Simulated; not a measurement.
# Sc3Ag2Sn3, LDA: a self-consistent calculation at fixed positions

Program: an electronic-structure code (development build), plane waves with its own PAW datasets. The cell is a crystal's, with a point defect. It was generated, and needn't be a real material.

## Input

Lengths are in Å, energies in eV and positions fractional. Keys for the starting density, mixing and convergence are left out.

```yaml
crystal:
  lattice:
    - [3.383717, 6.1053, 0.043169]
    - [-3.627992, 6.246333, 0.097229]
    - [-0.033121, 0.049663, 4.280739]
  atoms:
    - { symbol: Sc, position: [0.573132, 0.39711, 0.380911] }
    - { symbol: Sc, position: [0.458185, 0.962998, 0.512634] }
    - { symbol: Sc, position: [0.98021, 0.58064, 0.495292] }
    - { symbol: Ag, position: [0.821788, 0.030906, 0.925848] }
    - { symbol: Ag, position: [0.036707, 0.209279, 0.000391] }
    - { symbol: Sn, position: [0.636776, 0.682518, 0.968941] }
    - { symbol: Sn, position: [0.367733, 0.315928, 0.002923] }
    - { symbol: Sn, position: [0.032036, 0.964511, 0.517722] }
kpoints:
  mp_grid: { grid: [3, 3, 4], shift: [0.5, 0.0, 0.0] }
magnetization:
  spin_polarized: false
scf:
  occupations: { method: fermi_dirac }
  lower_state_search: "off"
hamiltonian:
  pseudopotentials: { kind: paw }
  xc: lda
basis:
  ecutwfc: 420
```

## Result

- Free energy: -38822.1975 eV per cell, -4852.7747 eV per atom (its zero depends on the PAW datasets)
- Energy extrapolated to zero smearing: -38822.1285 eV per cell
- Valence electrons: 113
- k-points at the start of the run: 19
- Spin: not polarised

Electrons near each atom are the smooth valence density's integral over a sphere (radii in Å: Sc 1.40, Ag 1.40, Sn 1.40). The spheres may overlap, only waves up to 11 Å⁻¹ are summed, and the values aren't ionic charges.

| Atom | Electrons |
|---|---|
| Sc 1 | 9.61 |
| Sc 2 | 9.55 |
| Sc 3 | 9.39 |
| Ag 4 | 18.58 |
| Ag 5 | 18.23 |
| Sn 6 | 12.49 |
| Sn 7 | 12.54 |
| Sn 8 | 12.75 |

Long-wave Fourier components of the smooth valence density, as its integral over the cell times exp(-iG·r), in electrons:

| h k l | d, Å | Re | Im |
|---|---|---|---|
| 0 1 0 | 6.200 | 16.5 | -16.1 |
| 1 1 0 | 6.171 | 5.09 | -2.32 |
| 1 0 0 | 5.992 | 11.6 | 12.0 |
| 0 0 1 | 4.279 | 17.6 | 4.79 |
| 1 2 0 | 3.611 | 19.4 | -8.12 |
| 0 1 1 | 3.563 | -1.20 | -9.00 |
| 1 1 1 | 3.554 | -3.21 | -5.27 |
| 1 -1 0 | 3.503 | 26.6 | 10.9 |
| 2 1 0 | 3.488 | 9.12 | 5.17 |
| 1 0 -1 | 3.485 | 6.95 | 2.21 |
| 0 1 -1 | 3.482 | 6.57 | -31.0 |
| 1 1 -1 | 3.480 | 0.83 | -3.21 |
| 1 0 1 | 3.480 | -2.33 | 14.7 |
| 0 2 0 | 3.100 | 7.79 | -3.99 |

This state isn't known to be the ground state.
